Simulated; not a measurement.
# Li4Mn4O12, PBE +U: a self-consistent calculation at fixed positions

Program: an electronic-structure code (development build), plane waves with its own PAW datasets. The cell is a known structure type with other elements put in, at an estimated volume. It was generated, and needn't be a real material.

## Input

Lengths are in Å, energies in eV and positions fractional. Keys for the starting density, mixing and convergence are left out.

```yaml
crystal:
  lattice:
    - [2.62892294, 4.55342746, 0.0]
    - [-5.25784588, 9.10685491, 0.0]
    - [-2.62892294, 1.51780611, 4.58828619]
  atoms:
    - { symbol: Li, position: [0.25, 0.25, 0.75] }
    - { symbol: Li, position: [0.25, 0.75, 0.75] }
    - { symbol: Li, position: [0.75, 0.25, 0.25] }
    - { symbol: Li, position: [0.75, 0.75, 0.25] }
    - { symbol: Mn, position: [0.0, 0.0, 0.0], spin: 4.5 }
    - { symbol: Mn, position: [0.0, 0.5, 0.0], spin: -4.5 }
    - { symbol: Mn, position: [0.5, 0.0, 0.5], spin: 4.5 }
    - { symbol: Mn, position: [0.5, 0.5, 0.5], spin: -4.5 }
    - { symbol: O, position: [0.1435, 0.05325, 0.2499] }
    - { symbol: O, position: [0.1435, 0.55325, 0.2499] }
    - { symbol: O, position: [0.75, 0.4468, 0.2499] }
    - { symbol: O, position: [0.75, 0.9468, 0.2499] }
    - { symbol: O, position: [0.3564, 0.25005, 0.2499] }
    - { symbol: O, position: [0.3564, 0.75005, 0.2499] }
    - { symbol: O, position: [0.8565, 0.44675, 0.7501] }
    - { symbol: O, position: [0.8565, 0.94675, 0.7501] }
    - { symbol: O, position: [0.25, 0.0532, 0.7501] }
    - { symbol: O, position: [0.25, 0.5532, 0.7501] }
    - { symbol: O, position: [0.6436, 0.24995, 0.7501] }
    - { symbol: O, position: [0.6436, 0.74995, 0.7501] }
kpoints:
  mp_grid: { grid: [4, 3, 4], shift: [0.5, 0.0, 0.5] }
magnetization:
  spin_polarized: true
scf:
  occupations: { method: gaussian, width: 0.0145 }
hamiltonian:
  pseudopotentials: { kind: paw }
  xc: pbe
  hubbard:
    projectors: all-electron-ortho-atomic
    sites: [{ species: Mn, l: d, u_eff: 5.27 }]
basis:
  ecutwfc: 420
```

## Result

- Free energy: -23208.1311 eV per cell, -1160.4066 eV per atom (its zero depends on the PAW datasets)
- Energy extrapolated to zero smearing: -23208.1309 eV per cell
- Valence electrons: 144
- k-points at the start of the run: 24 (the crystal's symmetry wasn't imposed)
- Spin: collinear
- Total spin moment of the cell: about -8.0 μB

Electrons near each atom are the smooth valence density's integral over a sphere (radii in Å: Li 1.40, Mn 1.40, O 0.95). The spheres may overlap, only waves up to 11 Å⁻¹ are summed, and the values aren't ionic charges. The spin moments are the program's own, from other spheres that don't overlap.

| Atom | Electrons | Spin moment, μB |
|---|---|---|
| Li 1 | 2.90 | 0.00 |
| Li 2 | 2.90 | 0.00 |
| Li 3 | 2.90 | 0.00 |
| Li 4 | 2.90 | 0.00 |
| Mn 5 | 14.94 | -3.30 |
| Mn 6 | 14.94 | -3.30 |
| Mn 7 | 14.93 | -3.30 |
| Mn 8 | 14.93 | -3.30 |
| O 9 | 5.54 | 0.54 |
| O 10 | 5.54 | 0.54 |
| O 11 | 5.54 | 0.54 |
| O 12 | 5.54 | 0.54 |
| O 13 | 5.53 | 0.54 |
| O 14 | 5.53 | 0.54 |
| O 15 | 5.54 | 0.54 |
| O 16 | 5.54 | 0.54 |
| O 17 | 5.54 | 0.54 |
| O 18 | 5.54 | 0.54 |
| O 19 | 5.53 | 0.54 |
| O 20 | 5.53 | 0.54 |

Long-wave Fourier components of the smooth valence density, as its integral over the cell times exp(-iG·r), in electrons:

| h k l | d, Å | Re | Im |
|---|---|---|---|
| 0 0 1 | 4.588 | 0.04 | 0.00 |
| 1 0 -1 | 3.797 | 48.7 | 0.00 |
| 0 2 0 | 3.797 | 48.7 | 0.00 |
| 1 2 1 | 3.797 | 48.7 | 0.00 |
| 1 2 -1 | 2.745 | 36.1 | 0.00 |
| 1 0 1 | 2.745 | 36.1 | 0.00 |
| 0 2 2 | 2.745 | 36.1 | 0.00 |
| 1 -2 -1 | 2.629 | 22.6 | 0.00 |
| 2 2 0 | 2.629 | 22.6 | 0.00 |
| 1 4 1 | 2.629 | 22.6 | 0.00 |
| 0 0 2 | 2.294 | -15.2 | 0.00 |
| 2 2 -1 | 2.281 | 31.0 | 0.00 |
| 1 4 0 | 2.281 | -31.0 | 0.00 |
| 1 -2 -2 | 2.281 | -31.0 | 0.00 |

This state isn't known to be the ground state.
